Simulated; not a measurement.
# RbCrF6, a composed functional: a self-consistent calculation at fixed positions

Program: an electronic-structure code (development build), plane waves with its own PAW datasets. The cell is a known structure type with other elements put in, at an estimated volume. It was generated, and needn't be a real material.

## Input

Lengths are in Å, energies in eV and positions fractional. Keys for the starting density, mixing and convergence are left out.

```yaml
crystal:
  lattice:
    - [2.718027, 4.70776, 0.0]
    - [-2.718027, 4.70776, 0.0]
    - [0.0, -3.138507, 4.961901]
  atoms:
    - { symbol: Rb, position: [0.5, 0.5, 0.5] }
    - { symbol: Cr, position: [0.0, 0.0, 0.0] }
    - { symbol: F, position: [0.22, 0.63, 0.775] }
    - { symbol: F, position: [0.925, 0.22, 0.775] }
    - { symbol: F, position: [0.63, 0.925, 0.775] }
    - { symbol: F, position: [0.78, 0.37, 0.225] }
    - { symbol: F, position: [0.075, 0.78, 0.225] }
    - { symbol: F, position: [0.37, 0.075, 0.225] }
kpoints:
  mp_grid: { grid: [3, 3, 2], shift: [0, 0, 0] }
magnetization:
  spin_polarized: false
scf:
  occupations: { method: methfessel_paxton, width: 0.0331 }
hamiltonian:
  pseudopotentials: { kind: paw }
  xc: { preset: r2scan0, exx: 0.154 }
basis:
  ecutwfc: 500
```

## Result

The hybrid ran on the mesh above. Its free energy and density were then corrected to a 4×4×4 mesh, by adding the change that an r2SCAN run showed between the two meshes.

- Free energy: -11514.0313 eV per cell, -1439.2539 eV per atom (its zero depends on the PAW datasets)
- Valence electrons: 65
- k-points at the start of the run: 10
- Spin: not polarised

Electrons near each atom are the smooth valence density's integral over a sphere (radii in Å: Rb 1.40, Cr 1.40, F 0.96). The spheres may overlap, only waves up to 11 Å⁻¹ are summed, and the values aren't ionic charges.

| Atom | Electrons |
|---|---|
| Rb 1 | 7.67 |
| Cr 2 | 13.61 |
| F 3 | 6.65 |
| F 4 | 6.65 |
| F 5 | 6.65 |
| F 6 | 6.65 |
| F 7 | 6.65 |
| F 8 | 6.65 |

Long-wave Fourier components of the smooth valence density, as its integral over the cell times exp(-iG·r), in electrons:

| h k l | d, Å | Re | Im |
|---|---|---|---|
| 0 0 1 | 4.962 | 10.8 | 0.00 |
| 1 0 0 | 4.489 | 9.74 | 0.00 |
| 0 1 0 | 4.489 | 9.73 | 0.00 |
| 1 1 -1 | 4.489 | 9.73 | 0.00 |
| 1 0 -1 | 3.979 | 19.1 | 0.00 |
| 0 1 -1 | 3.979 | 19.1 | 0.00 |
| 1 1 0 | 3.979 | 19.1 | 0.00 |
| 0 1 1 | 2.919 | 11.3 | 0.00 |
| 1 0 1 | 2.919 | 11.3 | 0.00 |
| 1 1 -2 | 2.919 | 11.3 | 0.00 |
| 1 -1 0 | 2.718 | -2.31 | 0.00 |
| 2 1 -1 | 2.718 | -2.31 | 0.00 |
| 1 2 -1 | 2.718 | -2.33 | 0.00 |
| 1 0 -2 | 2.516 | 1.54 | 0.00 |

This state isn't known to be the ground state.
